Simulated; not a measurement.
# Bi4O6, r2SCAN: a self-consistent calculation at fixed positions

Program: an electronic-structure code (development build), plane waves with its own PAW datasets. The cell matches entry 1010311 of the Crystallography Open Database, at 1.023 times its volume per atom.

## Input

Lengths are in Å, energies in eV and positions fractional. Keys for the starting density, mixing and convergence are left out.

```yaml
crystal:
  lattice:
    - [5.56669315, 0.0, 0.0]
    - [0.0, 5.56669315, 0.0]
    - [0.0, 0.0, 5.56669315]
  atoms:
    - { symbol: Bi, position: [0.75, 0.75, 0.75] }
    - { symbol: Bi, position: [0.75, 0.25, 0.25] }
    - { symbol: Bi, position: [0.25, 0.25, 0.75] }
    - { symbol: Bi, position: [0.25, 0.75, 0.25] }
    - { symbol: O, position: [0.0, 0.5, 0.5] }
    - { symbol: O, position: [0.0, 0.5, 0.0] }
    - { symbol: O, position: [0.5, 0.0, 0.5] }
    - { symbol: O, position: [0.0, 0.0, 0.5] }
    - { symbol: O, position: [0.5, 0.0, 0.0] }
    - { symbol: O, position: [0.5, 0.5, 0.0] }
kpoints:
  mp_grid: { grid: [3, 3, 3], shift: [0.5, 0.5, 0.5] }
magnetization:
  spin_polarized: false
scf:
  occupations: { method: fermi_dirac }
  lower_state_search: "off"
hamiltonian:
  pseudopotentials: { kind: paw }
  xc: r2scan
basis:
  ecutwfc: 500
```

## Result

- Free energy: -53048.7917 eV per cell, -5304.8792 eV per atom (its zero depends on the PAW datasets)
- Energy extrapolated to zero smearing: -53048.7453 eV per cell
- Valence electrons: 96
- k-points at the start of the run: 4
- Spin: not polarised

Electrons near each atom are the smooth valence density's integral over a sphere (radii in Å: Bi 1.40, O 0.95). The spheres may overlap, only waves up to 11 Å⁻¹ are summed, and the values aren't ionic charges.

| Atom | Electrons |
|---|---|
| Bi 1 | 12.55 |
| Bi 2 | 12.55 |
| Bi 3 | 12.55 |
| Bi 4 | 12.55 |
| O 5 | 5.62 |
| O 6 | 5.62 |
| O 7 | 5.62 |
| O 8 | 5.62 |
| O 9 | 5.62 |
| O 10 | 5.62 |

Long-wave Fourier components of the smooth valence density, as the integral over the cell of the density times exp(-iG·r), in electrons:

| h k l | d, Å | Re | Im |
|---|---|---|---|
| 0 1 1 | 3.936 | -10.6 | 0.00 |
| 0 1 -1 | 3.936 | -10.6 | 0.00 |
| 1 0 1 | 3.936 | -10.6 | 0.00 |
| 1 0 -1 | 3.936 | -10.6 | 0.00 |
| 1 1 0 | 3.936 | -10.6 | 0.00 |
| 1 -1 0 | 3.936 | -10.6 | 0.00 |
| 1 1 1 | 3.214 | 0.00 | -33.6 |
| 1 1 -1 | 3.214 | 0.00 | 33.6 |
| 1 -1 1 | 3.214 | 0.00 | 33.6 |
| 1 -1 -1 | 3.214 | 0.00 | -33.6 |
| 0 0 2 | 2.783 | -3.14 | 0.00 |
| 0 2 0 | 2.783 | -3.14 | 0.00 |
| 2 0 0 | 2.783 | -3.14 | 0.00 |
| 1 1 2 | 2.273 | -7.05 | 0.00 |

This state isn't known to be the ground state.
